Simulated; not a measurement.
# BeCo2, r2SCAN: a self-consistent calculation at fixed positions

Program: an electronic-structure code (development build), plane waves with its own PAW datasets. The cell is a known structure type with other elements put in, at an estimated volume. It was generated, and needn't be a real material.

## Input

Lengths are in Å, energies in eV and positions fractional. Keys for the starting density, mixing and convergence are left out.

```yaml
crystal:
  lattice:
    - [1.773734, 3.072195, 0.0]
    - [-1.773734, 3.072195, 0.0]
    - [0.0, 0.0, 5.099531]
  atoms:
    - { symbol: Be, position: [0.0, 0.0, 0.0] }
    - { symbol: Co, position: [0.3333, 0.3334, 0.5] }
    - { symbol: Co, position: [0.6666, 0.6667, 0.5] }
kpoints:
  mp_grid: { grid: [6, 6, 4], shift: [0.0, 0.0, 0.0] }
magnetization:
  spin_polarized: false
scf:
  occupations: { method: fermi_dirac }
  lower_state_search: "off"
hamiltonian:
  pseudopotentials: { kind: paw }
  xc: r2scan
basis:
  ecutwfc: 500
```

## Result

- Free energy: -10350.1261 eV per cell, -3450.0420 eV per atom (its zero depends on the PAW datasets)
- Energy extrapolated to zero smearing: -10350.0415 eV per cell
- Valence electrons: 36
- k-points at the start of the run: 39
- Spin: not polarised

Electrons near each atom are the smooth valence density's integral over a sphere (radii in Å: Be 1.31, Co 1.39). The spheres may overlap, only waves up to 11 Å⁻¹ are summed, and the values aren't ionic charges.

| Atom | Electrons |
|---|---|
| Be 1 | 0.93 |
| Co 2 | 17.19 |
| Co 3 | 17.19 |

Long-wave Fourier components of the smooth valence density, as its integral over the cell times exp(-iG·r), in electrons:

| h k l | d, Å | Re | Im |
|---|---|---|---|
| 0 0 1 | 5.099 | -29.2 | 0.00 |
| 0 1 0 | 3.072 | -12.3 | 0.00 |
| 1 0 0 | 3.072 | -12.3 | 0.00 |
| 1 1 0 | 3.072 | -12.3 | 0.00 |
| 0 1 1 | 2.631 | 11.8 | 0.00 |
| 0 1 -1 | 2.631 | 11.8 | 0.00 |
| 1 0 1 | 2.631 | 11.8 | 0.00 |
| 1 0 -1 | 2.631 | 11.8 | 0.00 |
| 1 1 1 | 2.631 | 11.8 | 0.00 |
| 1 1 -1 | 2.631 | 11.8 | 0.00 |
| 0 0 2 | 2.550 | 22.9 | 0.00 |
| 0 1 2 | 1.962 | -9.52 | 0.00 |
| 0 1 -2 | 1.962 | -9.52 | 0.00 |
| 1 0 2 | 1.962 | -9.52 | 0.00 |

This state isn't known to be the ground state.
